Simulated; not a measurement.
# GdFe2B2, PBE: a self-consistent calculation at fixed positions

Program: an electronic-structure code (development build), plane waves with its own PAW datasets. The cell is a known structure type with other elements put in, then strained and with its atoms displaced. It was generated, and needn't be a real material.

## Input

Lengths are in Å, energies in eV and positions fractional. Keys for the starting density, mixing and convergence are left out.

```yaml
crystal:
  lattice:
    - [0.008861, 3.479248, 0.003633]
    - [3.462322, 0.008861, -2.3e-05]
    - [1.735622, 1.739207, -4.611022]
  atoms:
    - { symbol: Gd, position: [0.004335, 0.028888, 0.987698] }
    - { symbol: Fe, position: [0.760924, 0.235834, 0.46634] }
    - { symbol: Fe, position: [0.210155, 0.761206, 0.493481] }
    - { symbol: B, position: [0.365573, 0.391659, 0.215043] }
    - { symbol: B, position: [0.665735, 0.620798, 0.753552] }
kpoints:
  mp_grid: { grid: [6, 6, 4], shift: [0.5, 0.5, 0.5] }
magnetization:
  spin_polarized: false
scf:
  occupations: { method: fermi_dirac }
  lower_state_search: "off"
hamiltonian:
  pseudopotentials: { kind: paw }
  xc: pbe
basis:
  ecutwfc: 420
```

## Result

- Free energy: -18599.0996 eV per cell, -3719.8199 eV per atom (its zero depends on the PAW datasets)
- Energy extrapolated to zero smearing: -18598.7025 eV per cell
- Valence electrons: 56
- k-points at the start of the run: 72
- Spin: not polarised

Electrons near each atom are the smooth valence density's integral over a sphere (radii in Å: Gd 1.40, Fe 1.40, B 1.15). The spheres may overlap, only waves up to 11 Å⁻¹ are summed, and the values aren't ionic charges.

| Atom | Electrons |
|---|---|
| Gd 1 | 16.17 |
| Fe 2 | 16.47 |
| Fe 3 | 16.55 |
| B 4 | 3.00 |
| B 5 | 3.05 |

Long-wave Fourier components of the smooth valence density, as its integral over the cell times exp(-iG·r), in electrons:

| h k l | d, Å | Re | Im |
|---|---|---|---|
| 0 0 1 | 4.613 | -12.7 | -2.32 |
| 1 0 0 | 3.258 | 13.3 | 0.23 |
| 1 0 1 | 3.253 | 6.74 | 0.19 |
| 0 1 1 | 3.242 | 4.93 | -1.86 |
| 0 1 0 | 3.241 | 10.6 | -1.93 |
| 1 1 1 | 2.461 | -9.16 | -5.75 |
| 1 -1 0 | 2.448 | -9.07 | -0.41 |
| 1 0 -1 | 2.307 | 4.46 | -0.93 |
| 0 0 2 | 2.306 | 24.4 | 5.57 |
| 1 0 2 | 2.302 | 8.30 | 0.99 |
| 0 1 2 | 2.299 | 13.4 | 1.16 |
| 0 1 -1 | 2.299 | 8.69 | -2.18 |
| 1 1 0 | 2.172 | 24.9 | 0.32 |
| 1 1 2 | 2.170 | 24.7 | 5.87 |

This state isn't known to be the ground state.
